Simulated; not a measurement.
# B4F8, PBE: a self-consistent calculation at fixed positions

Program: an electronic-structure code (development build), plane waves with its own PAW datasets. The cell is disordered. It was generated, and needn't be a real material.

## Input

Lengths are in Å, energies in eV and positions fractional. Keys for the starting density, mixing and convergence are left out.

```yaml
crystal:
  lattice:
    - [6.024704, -0.575633, -1.428757]
    - [0.512101, 4.473674, -0.335243]
    - [-0.67118, -0.814906, 6.933628]
  atoms:
    - { symbol: B, position: [0.689217, 0.58567, 0.020423] }
    - { symbol: B, position: [0.933643, 0.132372, 0.225953] }
    - { symbol: B, position: [0.472794, 0.054002, 0.217988] }
    - { symbol: B, position: [0.29818, 0.433991, 0.6547] }
    - { symbol: F, position: [0.959126, 0.222971, 0.881783] }
    - { symbol: F, position: [0.679859, 0.307321, 0.58942] }
    - { symbol: F, position: [0.280562, 0.536927, 0.027491] }
    - { symbol: F, position: [0.95782, 0.686377, 0.752538] }
    - { symbol: F, position: [0.28124, 0.989148, 0.829762] }
    - { symbol: F, position: [0.138486, 0.654093, 0.328086] }
    - { symbol: F, position: [0.73934, 0.659673, 0.406393] }
    - { symbol: F, position: [0.623631, 0.934758, 0.758905] }
kpoints:
  mp_grid: { grid: [3, 4, 3], shift: [0.5, 0.0, 0.0] }
magnetization:
  spin_polarized: false
scf:
  occupations: { method: fermi_dirac }
  lower_state_search: "off"
hamiltonian:
  pseudopotentials: { kind: paw }
  xc: pbe
basis:
  ecutwfc: 420
```

## Result

- Free energy: -7054.1383 eV per cell, -587.8449 eV per atom (its zero depends on the PAW datasets)
- Energy extrapolated to zero smearing: -7053.8809 eV per cell
- Valence electrons: 68
- k-points at the start of the run: 19
- Spin: not polarised

Electrons near each atom are the smooth valence density's integral over a sphere (radii in Å: B 1.15, F 0.96). The spheres may overlap, only waves up to 11 Å⁻¹ are summed, and the values aren't ionic charges.

| Atom | Electrons |
|---|---|
| B 1 | 1.69 |
| B 2 | 1.68 |
| B 3 | 1.66 |
| B 4 | 1.63 |
| F 5 | 6.38 |
| F 6 | 6.39 |
| F 7 | 6.44 |
| F 8 | 6.34 |
| F 9 | 6.42 |
| F 10 | 6.47 |
| F 11 | 6.43 |
| F 12 | 6.39 |

Long-wave Fourier components of the smooth valence density, as its integral over the cell times exp(-iG·r), in electrons:

| h k l | d, Å | Re | Im |
|---|---|---|---|
| 0 0 1 | 6.538 | 2.52 | 13.6 |
| 1 0 0 | 5.912 | 4.89 | 3.02 |
| 1 0 -1 | 5.267 | 7.32 | -12.7 |
| 0 1 0 | 4.423 | -4.94 | 7.06 |
| 0 1 -1 | 4.056 | -1.13 | -14.3 |
| 1 0 1 | 3.836 | -1.84 | -12.7 |
| 1 1 -1 | 3.636 | -2.81 | 0.62 |
| 1 -1 0 | 3.591 | -8.86 | -1.07 |
| 1 1 0 | 3.494 | -2.68 | 3.35 |
| 0 1 1 | 3.367 | 9.07 | 6.98 |
| 1 0 -2 | 3.328 | -8.03 | -9.65 |
| 0 0 2 | 3.269 | -8.31 | 11.9 |
| 1 -1 -1 | 3.183 | -1.48 | 15.1 |
| 1 -1 1 | 3.113 | 2.91 | 8.75 |

This state isn't known to be the ground state.
